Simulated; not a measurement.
# B2La5N6, PBE: a self-consistent calculation at fixed positions

Program: an electronic-structure code (development build), plane waves with its own PAW datasets. The cell is strained, with displaced atoms. It was generated, and needn't be a real material.

## Input

Lengths are in Å, energies in eV and positions fractional. Keys for the starting density, mixing and convergence are left out.

```yaml
crystal:
  lattice:
    - [0.04012, 3.694444, 0.007399]
    - [6.252734, -1.778667, -0.023814]
    - [2.529971, 0.009798, -8.734844]
  atoms:
    - { symbol: B, position: [0.94456, 0.886749, 0.58856] }
    - { symbol: B, position: [0.060677, 0.10574, 0.416267] }
    - { symbol: La, position: [0.376926, 0.753894, 0.375039] }
    - { symbol: La, position: [0.628809, 0.24629, 0.623036] }
    - { symbol: La, position: [0.311751, 0.618599, 0.811975] }
    - { symbol: La, position: [0.694994, 0.380888, 0.180455] }
    - { symbol: "N", position: [0.021638, 0.052897, 0.260114] }
    - { symbol: "N", position: [0.971131, 0.948117, 0.743234] }
    - { symbol: "N", position: [0.343565, 0.682762, 0.07897] }
    - { symbol: "N", position: [0.656239, 0.313142, 0.922196] }
    - { symbol: La, position: [0.994258, 0.999218, 0.003022] }
    - { symbol: "N", position: [0.167715, 0.347589, 0.415973] }
    - { symbol: "N", position: [0.818483, 0.650849, 0.584008] }
kpoints:
  mp_grid: { grid: [5, 3, 2], shift: [0.5, 0.5, 0.0] }
magnetization:
  spin_polarized: false
scf:
  occupations: { method: fermi_dirac }
  lower_state_search: "off"
hamiltonian:
  pseudopotentials: { kind: paw }
  xc: pbe
basis:
  ecutwfc: 420
```

## Result

- Free energy: -33883.2636 eV per cell, -2606.4049 eV per atom (its zero depends on the PAW datasets)
- Energy extrapolated to zero smearing: -33883.2451 eV per cell
- Valence electrons: 91
- k-points at the start of the run: 16
- Spin: not polarised

Electrons near each atom are the smooth valence density's integral over a sphere (radii in Å: B 1.15, La 1.40, N 1.02). The spheres may overlap, only waves up to 11 Å⁻¹ are summed, and the values aren't ionic charges.

| Atom | Electrons |
|---|---|
| B 1 | 3.77 |
| B 2 | 3.73 |
| La 3 | 8.30 |
| La 4 | 8.30 |
| La 5 | 8.27 |
| La 6 | 8.28 |
| N 7 | 4.97 |
| N 8 | 4.95 |
| N 9 | 4.71 |
| N 10 | 4.72 |
| La 11 | 8.31 |
| N 12 | 4.98 |
| N 13 | 5.01 |

Long-wave Fourier components of the smooth valence density, as its integral over the cell times exp(-iG·r), in electrons:

| h k l | d, Å | Re | Im |
|---|---|---|---|
| 0 0 1 | 8.727 | -1.27 | -0.04 |
| 0 1 1 | 5.771 | -2.26 | -0.39 |
| 0 1 -1 | 4.409 | 3.37 | 0.01 |
| 0 0 2 | 4.363 | 0.48 | -0.59 |
| 0 1 2 | 4.127 | -2.07 | -0.14 |
| 1 0 0 | 3.553 | 4.23 | 0.69 |
| 1 -1 0 | 3.510 | 4.01 | 0.64 |
| 1 0 1 | 3.386 | -6.22 | -0.08 |
| 1 -1 -1 | 3.357 | -6.01 | -0.25 |
| 1 0 -1 | 3.204 | 3.28 | 0.49 |
| 1 -1 1 | 3.163 | 3.30 | 0.09 |
| 0 1 -2 | 3.138 | -0.12 | -0.66 |
| 0 2 1 | 3.129 | 10.9 | 0.12 |
| 0 2 0 | 3.009 | -4.21 | -0.08 |

This state isn't known to be the ground state.
